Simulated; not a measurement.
# Rb2I6Pd, PBE0: a self-consistent calculation at fixed positions

Program: an electronic-structure code (development build), plane waves with its own PAW datasets. The cell is a crystal's, with a point defect. It was generated, and needn't be a real material.

## Input

Lengths are in Å, energies in eV and positions fractional. Keys for the starting density, mixing and convergence are left out.

```yaml
crystal:
  lattice:
    - [0.002719, 5.714288, 5.599742]
    - [5.763714, -0.020391, 5.622851]
    - [5.674078, 5.647761, 0.069246]
  atoms:
    - { symbol: Rb, position: [0.780368, 0.223964, 0.268775] }
    - { symbol: I, position: [0.218023, 0.790793, 0.243616] }
    - { symbol: I, position: [0.22181, 0.759994, 0.779157] }
    - { symbol: I, position: [0.754073, 0.192576, 0.780167] }
    - { symbol: I, position: [0.249492, 0.284593, 0.715247] }
    - { symbol: I, position: [0.733818, 0.780224, 0.263786] }
    - { symbol: Pd, position: [0.014763, 0.997628, 0.02251] }
    - { symbol: Rb, position: [0.258639, 0.250455, 0.25611] }
    - { symbol: I, position: [0.771345, 0.740605, 0.747494] }
kpoints:
  mp_grid: { grid: [2, 2, 2], shift: [0, 0, 0] }
magnetization:
  spin_polarized: false
scf:
  occupations: { method: fermi_dirac }
hamiltonian:
  pseudopotentials: { kind: paw }
  xc: pbe0
basis:
  ecutwfc: 420
```

## Result

The hybrid ran on the mesh above. Its free energy and density were then corrected to a 3×3×3 mesh, by adding the change that a PBE run showed between the two meshes.

- Free energy: -58617.4548 eV per cell, -6513.0505 eV per atom (its zero depends on the PAW datasets)
- Valence electrons: 138
- k-points at the start of the run: 8
- Spin: not polarised

Electrons near each atom are the smooth valence density's integral over a sphere (radii in Å: Rb 1.40, I 1.40, Pd 1.40). The spheres may overlap, only waves up to 11 Å⁻¹ are summed, and the values aren't ionic charges.

| Atom | Electrons |
|---|---|
| Rb 1 | 7.49 |
| I 2 | 15.15 |
| I 3 | 15.00 |
| I 4 | 15.03 |
| I 5 | 15.04 |
| I 6 | 15.04 |
| Pd 7 | 17.33 |
| Rb 8 | 7.44 |
| I 9 | 14.96 |

Long-wave Fourier components of the smooth valence density, as its integral over the cell times exp(-iG·r), in electrons:

| h k l | d, Å | Re | Im |
|---|---|---|---|
| 0 1 0 | 6.587 | 26.3 | 16.5 |
| 1 1 1 | 6.557 | 16.0 | -3.94 |
| 1 0 0 | 6.551 | 23.7 | -1.19 |
| 0 0 1 | 6.450 | 16.3 | 12.7 |
| 0 1 1 | 5.716 | 30.2 | -4.23 |
| 1 0 1 | 5.691 | 15.3 | -0.50 |
| 1 1 0 | 5.576 | 14.8 | 9.93 |
| 1 -1 0 | 4.064 | 15.7 | 0.28 |
| 1 2 1 | 4.025 | 12.6 | 7.85 |
| 1 1 2 | 4.002 | 12.6 | -1.90 |
| 2 1 1 | 3.999 | -0.84 | -11.0 |
| 0 1 -1 | 3.966 | 2.94 | 9.70 |
| 1 0 -1 | 3.959 | 14.5 | -0.83 |
| 0 2 1 | 3.466 | 23.5 | -14.6 |

This state isn't known to be the ground state.
